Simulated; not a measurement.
# SmO3H3, PBE: a self-consistent calculation at fixed positions

Program: an electronic-structure code (development build), plane waves with its own PAW datasets. The system is an isolated atom, molecule or cluster in a periodic box.

## Input

Lengths are in Å, energies in eV and positions fractional. Keys for the starting density, mixing and convergence are left out.

```yaml
crystal:
  lattice:
    - [14.748384, 0.0, 0.0]
    - [0.0, 13.763832, 0.0]
    - [0.0, 0.0, 12.616582]
  atoms:
    - { symbol: Sm, position: [0.510257978, 0.505036402, 0.439195116], spin: 5 }
    - { symbol: O, position: [0.339652782, 0.585238107, 0.407861625] }
    - { symbol: H, position: [0.321331511, 0.624590205, 0.464842302] }
    - { symbol: O, position: [0.535752571, 0.349066482, 0.548236636] }
    - { symbol: H, position: [0.546411773, 0.344316921, 0.624373671] }
    - { symbol: O, position: [0.660611565, 0.612913848, 0.375626329] }
    - { symbol: H, position: [0.678668489, 0.655683079, 0.419901808] }
kpoints:
  mp_grid: { grid: [1, 1, 1], shift: [0.0, 0.0, 0.0] }
magnetization:
  spin_polarized: true
scf:
  occupations: { method: fermi_dirac }
hamiltonian:
  pseudopotentials: { kind: paw }
  xc: pbe
basis:
  ecutwfc: 420
```

## Result

- Free energy: -9992.3751 eV per cell, -1427.4822 eV per atom (its zero depends on the PAW datasets)
- Energy extrapolated to zero smearing: -9992.2265 eV per cell
- Valence electrons: 37
- k-points at the start of the run: 1
- Spin: collinear
- Total spin moment of the cell: about 5.0 μB

Electrons near each atom are the smooth valence density's integral over a sphere (radii in Å: Sm 1.40, O 0.95, H 0.66). The spheres may overlap, only waves up to 11 Å⁻¹ are summed, and the values aren't ionic charges. The spin moments are the program's own, from other spheres that don't overlap.

| Atom | Electrons | Spin moment, μB |
|---|---|---|
| Sm 1 | 13.50 | 5.53 |
| O 2 | 5.69 | -0.08 |
| H 3 | 1.13 | 0.00 |
| O 4 | 5.69 | -0.06 |
| H 5 | 1.03 | 0.00 |
| O 6 | 5.79 | -0.07 |
| H 7 | 1.41 | 0.00 |

Long-wave Fourier components of the smooth valence density, as its integral over the cell times exp(-iG·r), in electrons:

| h k l | d, Å | Re | Im |
|---|---|---|---|
| 1 0 0 | 14.748 | -29.1 | 2.61 |
| 0 1 0 | 13.764 | -30.1 | 3.25 |
| 0 0 1 | 12.617 | -31.4 | -11.5 |
| 1 1 0 | 10.063 | 24.4 | -0.49 |
| 1 -1 0 | 10.063 | 23.4 | -1.95 |
| 1 0 1 | 9.587 | 26.0 | 5.69 |
| 1 0 -1 | 9.587 | 24.4 | -8.88 |
| 0 1 1 | 9.300 | 32.9 | 8.79 |
| 0 1 -1 | 9.300 | 18.3 | -12.1 |
| 1 1 1 | 7.867 | -26.9 | -6.33 |
| 1 1 -1 | 7.867 | -16.6 | 4.82 |
| 1 -1 1 | 7.867 | -15.5 | -6.76 |
| 1 -1 -1 | 7.867 | -24.1 | 10.7 |
| 2 0 0 | 7.374 | 13.2 | -4.79 |

This state isn't known to be the ground state.
